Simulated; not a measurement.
# La4S6, a composed functional: a self-consistent calculation at fixed positions

Program: an electronic-structure code (development build), plane waves with its own PAW datasets. The cell is a known structure type with other elements put in, at an estimated volume. It was generated, and needn't be a real material.

## Input

Lengths are in Å, energies in eV and positions fractional. Keys for the starting density, mixing and convergence are left out.

```yaml
crystal:
  lattice:
    - [7.092179, 0.0, 0.0]
    - [-3.54609, 6.142008, 0.0]
    - [-3.54609, 2.047332, 6.369831]
  atoms:
    - { symbol: La, position: [0.35007, 0.64993, 0.05021] }
    - { symbol: La, position: [0.14993, 0.85007, 0.44979] }
    - { symbol: La, position: [0.64993, 0.35007, 0.94979] }
    - { symbol: La, position: [0.85007, 0.14993, 0.55021] }
    - { symbol: S, position: [0.5526, 0.75, 0.75] }
    - { symbol: S, position: [0.25, 0.0526, 0.75] }
    - { symbol: S, position: [0.9474, 0.4474, 0.75] }
    - { symbol: S, position: [0.4474, 0.25, 0.25] }
    - { symbol: S, position: [0.75, 0.9474, 0.25] }
    - { symbol: S, position: [0.0526, 0.5526, 0.25] }
kpoints:
  mp_grid: { grid: [3, 3, 3], shift: [0.0, 0.0, 0.0] }
magnetization:
  spin_polarized: false
scf:
  occupations: { method: fermi_dirac, width: 0.0534 }
  lower_state_search: "off"
hamiltonian:
  pseudopotentials: { kind: paw }
  xc: { exchange: r2scan, correlation: pbesol }
basis:
  ecutwfc: 500
```

## Result

- Free energy: -30575.9614 eV per cell, -3057.5961 eV per atom (its zero depends on the PAW datasets)
- Energy extrapolated to zero smearing: -30575.9614 eV per cell
- Valence electrons: 80
- k-points at the start of the run: 6
- Spin: not polarised

Electrons near each atom are the smooth valence density's integral over a sphere (radii in Å: La 1.40, S 1.32). The spheres may overlap, only waves up to 11 Å⁻¹ are summed, and the values aren't ionic charges.

| Atom | Electrons |
|---|---|
| La 1 | 8.18 |
| La 2 | 8.18 |
| La 3 | 8.18 |
| La 4 | 8.18 |
| S 5 | 5.50 |
| S 6 | 5.50 |
| S 7 | 5.50 |
| S 8 | 5.50 |
| S 9 | 5.50 |
| S 10 | 5.50 |

Long-wave Fourier components of the smooth valence density, as the integral over the cell of the density times exp(-iG·r), in electrons:

| h k l | d, Å | Re | Im |
|---|---|---|---|
| 1 0 -1 | 5.167 | -12.4 | 0.00 |
| 0 1 1 | 5.167 | -12.4 | 0.00 |
| 1 -1 0 | 5.167 | -12.4 | 0.00 |
| 0 1 -1 | 3.771 | -15.1 | 0.00 |
| 1 0 1 | 3.771 | -15.1 | 0.00 |
| 1 -1 -2 | 3.771 | -15.1 | 0.00 |
| 1 1 0 | 3.546 | 10.3 | 0.00 |
| 1 -2 -1 | 3.546 | 10.3 | 0.00 |
| 2 -1 -1 | 3.546 | 10.3 | 0.00 |
| 0 0 2 | 3.185 | -3.71 | 0.00 |
| 1 1 -1 | 3.098 | -14.4 | 0.00 |
| 1 1 1 | 3.098 | 14.4 | 0.00 |
| 1 -2 0 | 3.098 | 14.4 | 0.00 |
| 1 -2 -2 | 3.098 | -14.4 | 0.00 |

This state isn't known to be the ground state.
